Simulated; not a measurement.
# Sn2As4Zn2S4GeHgCu2, PBE: a self-consistent calculation at fixed positions

Program: an electronic-structure code (development build), plane waves with its own PAW datasets. The cell is a stack of two films. It was generated, and needn't be a real material.

## Input

Lengths are in Å, energies in eV and positions fractional. Keys for the starting density, mixing and convergence are left out.

```yaml
crystal:
  lattice:
    - [5.743568, -0.070434, 0.362212]
    - [2.949335, -6.549474, 0.153886]
    - [0.698901, 0.047701, 11.093923]
  atoms:
    - { symbol: Sn, position: [0.517221, 0.31565, 0.360923] }
    - { symbol: Sn, position: [0.249529, 0.893856, 0.466468] }
    - { symbol: As, position: [0.464393, 0.987383, 0.277943] }
    - { symbol: As, position: [0.703188, 0.418745, 0.164915] }
    - { symbol: As, position: [0.015253, 0.811444, 0.031599] }
    - { symbol: As, position: [0.091657, 0.620775, 0.419491] }
    - { symbol: Zn, position: [0.124635, 0.103501, 0.102448] }
    - { symbol: Zn, position: [0.833664, 0.701317, 0.221995] }
    - { symbol: S, position: [0.531522, 0.151375, 0.707283] }
    - { symbol: S, position: [0.260685, 0.77416, 0.777607] }
    - { symbol: S, position: [0.971528, 0.363872, 0.890175] }
    - { symbol: S, position: [0.875975, 0.567163, 0.56478] }
    - { symbol: Ge, position: [0.129116, 0.453703, 0.750641] }
    - { symbol: Hg, position: [0.522251, 0.702607, 0.93125] }
    - { symbol: Cu, position: [0.825197, 0.087296, 0.830754] }
    - { symbol: Cu, position: [0.442635, 0.879114, 0.638408] }
kpoints:
  mp_grid: { grid: [4, 3, 2], shift: [0.0, 0.0, 0.0] }
magnetization:
  spin_polarized: false
scf:
  occupations: { method: gaussian, width: 0.1103 }
  lower_state_search: "off"
hamiltonian:
  pseudopotentials: { kind: paw }
  xc: pbe
basis:
  ecutwfc: 420
```

## Result

- Free energy: -73073.7884 eV per cell, -4567.1118 eV per atom (its zero depends on the PAW datasets)
- Energy extrapolated to zero smearing: -73073.7689 eV per cell
- Valence electrons: 208
- k-points at the start of the run: 14
- Spin: not polarised

Electrons near each atom are the smooth valence density's integral over a sphere (radii in Å: Sn 1.40, As 1.40, Zn 1.40, S 1.32, Ge 1.40, Hg 1.40, Cu 1.40). The spheres may overlap, only waves up to 11 Å⁻¹ are summed, and the values aren't ionic charges.

| Atom | Electrons |
|---|---|
| Sn 1 | 12.27 |
| Sn 2 | 12.36 |
| As 3 | 14.14 |
| As 4 | 14.00 |
| As 5 | 13.83 |
| As 6 | 14.47 |
| Zn 7 | 10.99 |
| Zn 8 | 11.35 |
| S 9 | 5.33 |
| S 10 | 5.52 |
| S 11 | 5.61 |
| S 12 | 5.46 |
| Ge 13 | 13.23 |
| Hg 14 | 18.59 |
| Cu 15 | 18.32 |
| Cu 16 | 18.90 |

Long-wave Fourier components of the smooth valence density, as its integral over the cell times exp(-iG·r), in electrons:

| h k l | d, Å | Re | Im |
|---|---|---|---|
| 0 0 1 | 11.027 | 9.37 | 0.81 |
| 0 1 0 | 6.513 | 13.6 | 32.0 |
| 0 1 -1 | 5.634 | 2.84 | -11.7 |
| 0 1 1 | 5.581 | -1.54 | 6.08 |
| 0 0 2 | 5.514 | -15.6 | 12.3 |
| 1 1 0 | 5.277 | -0.67 | -15.5 |
| 1 0 0 | 5.181 | -5.05 | -3.82 |
| 1 1 1 | 4.982 | 25.1 | -7.30 |
| 1 0 1 | 4.918 | 25.8 | 29.4 |
| 1 1 -1 | 4.565 | 17.9 | -16.7 |
| 1 0 -1 | 4.489 | 9.97 | 24.7 |
| 0 1 -2 | 4.231 | -5.06 | 36.0 |
| 0 1 2 | 4.186 | 3.64 | 21.4 |
| 1 1 2 | 4.045 | -7.16 | 5.27 |

This state isn't known to be the ground state.
